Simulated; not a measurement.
# Ni2F4, PBE0: a self-consistent calculation at fixed positions

Program: an electronic-structure code (development build), plane waves with its own PAW datasets. The cell is a known structure type with other elements put in, at an estimated volume. It was generated, and needn't be a real material.

## Input

Lengths are in Å, energies in eV and positions fractional. Keys for the starting density, mixing and convergence are left out.

```yaml
crystal:
  lattice:
    - [4.597861, 0.0, 0.0]
    - [0.0, 4.597861, 0.0]
    - [0.0, 0.0, 3.063188]
  atoms:
    - { symbol: Ni, position: [0.0, 0.0, 0.0], spin: 2.0 }
    - { symbol: Ni, position: [0.5, 0.5, 0.5], spin: 2.0 }
    - { symbol: F, position: [0.303, 0.303, 0.0] }
    - { symbol: F, position: [0.197, 0.803, 0.5] }
    - { symbol: F, position: [0.697, 0.697, 0.0] }
    - { symbol: F, position: [0.803, 0.197, 0.5] }
kpoints:
  mp_grid: { grid: [2, 2, 4], shift: [0, 0, 0] }
magnetization:
  spin_polarized: true
scf:
  occupations: { method: gaussian, width: 0.075 }
  lower_state_search: full
hamiltonian:
  pseudopotentials: { kind: paw }
  xc: pbe0
basis:
  ecutwfc: 420
```

## Result

The hybrid ran on the mesh above. Its free energy and density were then corrected to a 4×4×6 mesh, by adding the change that a PBE run showed between the two meshes.

- Free energy: -14911.9295 eV per cell, -2485.3216 eV per atom (its zero depends on the PAW datasets)
- Valence electrons: 64
- Spin: collinear
- Total spin moment of the cell: about 0.0 μB

Electrons near each atom are the smooth valence density's integral over a sphere (radii in Å: Ni 1.38, F 0.96). The spheres may overlap, only waves up to 11 Å⁻¹ are summed, and the values aren't ionic charges. The spin moments are the program's own, from other spheres that don't overlap.

| Atom | Electrons | Spin moment, μB |
|---|---|---|
| Ni 1 | 17.67 | -1.75 |
| Ni 2 | 17.67 | 1.75 |
| F 3 | 6.78 | 0.03 |
| F 4 | 6.78 | -0.03 |
| F 5 | 6.78 | 0.03 |
| F 6 | 6.78 | -0.03 |

Long-wave Fourier components of the smooth valence density, as its integral over the cell times exp(-iG·r), in electrons:

| h k l | d, Å | Re | Im |
|---|---|---|---|
| 1 1 0 | 3.251 | 30.1 | 0.00 |
| 1 -1 0 | 3.251 | 30.1 | 0.00 |
| 0 1 1 | 2.549 | 18.2 | 0.00 |
| 0 1 -1 | 2.549 | 18.2 | 0.00 |
| 1 0 1 | 2.549 | 18.2 | 0.00 |
| 1 0 -1 | 2.549 | 18.2 | 0.00 |
| 0 2 0 | 2.299 | 8.88 | 0.00 |
| 2 0 0 | 2.299 | 8.88 | 0.00 |
| 1 1 1 | 2.229 | -16.0 | 0.00 |
| 1 1 -1 | 2.229 | -16.0 | 0.00 |
| 1 -1 1 | 2.229 | 16.0 | 0.00 |
| 1 -1 -1 | 2.229 | 16.0 | 0.00 |
| 1 2 0 | 2.056 | 9.65 | 0.00 |
| 1 -2 0 | 2.056 | -9.65 | 0.00 |

This state isn't known to be the ground state.
